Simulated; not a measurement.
# Cu4Te6Hf2, r2SCAN: a self-consistent calculation at fixed positions

Program: an electronic-structure code (development build), plane waves with its own PAW datasets. The cell matches entry 1540222 of the Crystallography Open Database, at 1.031 times its volume per atom.

## Input

Lengths are in Å, energies in eV and positions fractional. Keys for the starting density, mixing and convergence are left out.

```yaml
crystal:
  lattice:
    - [0.0, 4.095448, 0.0]
    - [10.197202, -2.047724, 0.0]
    - [0.908606, 0.0, -7.232932]
  atoms:
    - { symbol: Cu, position: [0.95292, 0.90584, 0.15249] }
    - { symbol: Cu, position: [0.04708, 0.09416, 0.84751] }
    - { symbol: Te, position: [0.41779, 0.83558, 0.36739] }
    - { symbol: Te, position: [0.58221, 0.16442, 0.63261] }
    - { symbol: Te, position: [0.24833, 0.49666, 0.78522] }
    - { symbol: Te, position: [0.75167, 0.50334, 0.21478] }
    - { symbol: Cu, position: [0.28786, 0.57572, 0.42929] }
    - { symbol: Cu, position: [0.71214, 0.42428, 0.57071] }
    - { symbol: Te, position: [0.91672, 0.83344, 0.82037] }
    - { symbol: Te, position: [0.08328, 0.16656, 0.17963] }
    - { symbol: Hf, position: [0.35375, 0.7075, 0.05456] }
    - { symbol: Hf, position: [0.64625, 0.2925, 0.94544] }
kpoints:
  mp_grid: { grid: [5, 2, 3], shift: [0.5, 0.5, 0.0] }
magnetization:
  spin_polarized: false
scf:
  occupations: { method: gaussian, width: 0.2272 }
  lower_state_search: "off"
hamiltonian:
  pseudopotentials: { kind: paw }
  xc: r2scan
basis:
  ecutwfc: 500
```

## Result

- Free energy: -99966.6693 eV per cell, -8330.5558 eV per atom (its zero depends on the PAW datasets)
- Energy extrapolated to zero smearing: -99966.6687 eV per cell
- Valence electrons: 224
- k-points at the start of the run: 15
- Spin: not polarised

Electrons near each atom are the smooth valence density's integral over a sphere (radii in Å: Cu 1.40, Te 1.40, Hf 1.40). The spheres may overlap, only waves up to 11 Å⁻¹ are summed, and the values aren't ionic charges.

| Atom | Electrons |
|---|---|
| Cu 1 | 18.58 |
| Cu 2 | 18.58 |
| Te 3 | 14.23 |
| Te 4 | 14.23 |
| Te 5 | 14.24 |
| Te 6 | 14.24 |
| Cu 7 | 18.54 |
| Cu 8 | 18.54 |
| Te 9 | 14.25 |
| Te 10 | 14.25 |
| Hf 11 | 23.84 |
| Hf 12 | 23.84 |

Long-wave Fourier components of the smooth valence density, as the integral over the cell of the density times exp(-iG·r), in electrons:

| h k l | d, Å | Re | Im |
|---|---|---|---|
| 0 1 0 | 10.118 | -14.8 | 0.00 |
| 0 0 1 | 7.233 | 32.3 | 0.00 |
| 0 1 1 | 6.265 | 58.9 | 0.00 |
| 0 1 -1 | 5.565 | -10.1 | 0.00 |
| 0 2 0 | 5.059 | -4.59 | 0.00 |
| 0 2 1 | 4.412 | -34.2 | 0.00 |
| 1 0 0 | 4.014 | -1.04 | 0.00 |
| 1 -1 0 | 4.014 | -1.04 | 0.00 |
| 0 2 -1 | 3.922 | -37.3 | 0.00 |
| 0 0 2 | 3.616 | 3.41 | 0.00 |
| 0 1 2 | 3.549 | -26.3 | 0.00 |
| 1 0 1 | 3.547 | 10.1 | 0.00 |
| 1 -1 -1 | 3.547 | 10.1 | 0.00 |
| 1 1 0 | 3.501 | 73.9 | 0.00 |

This state isn't known to be the ground state.
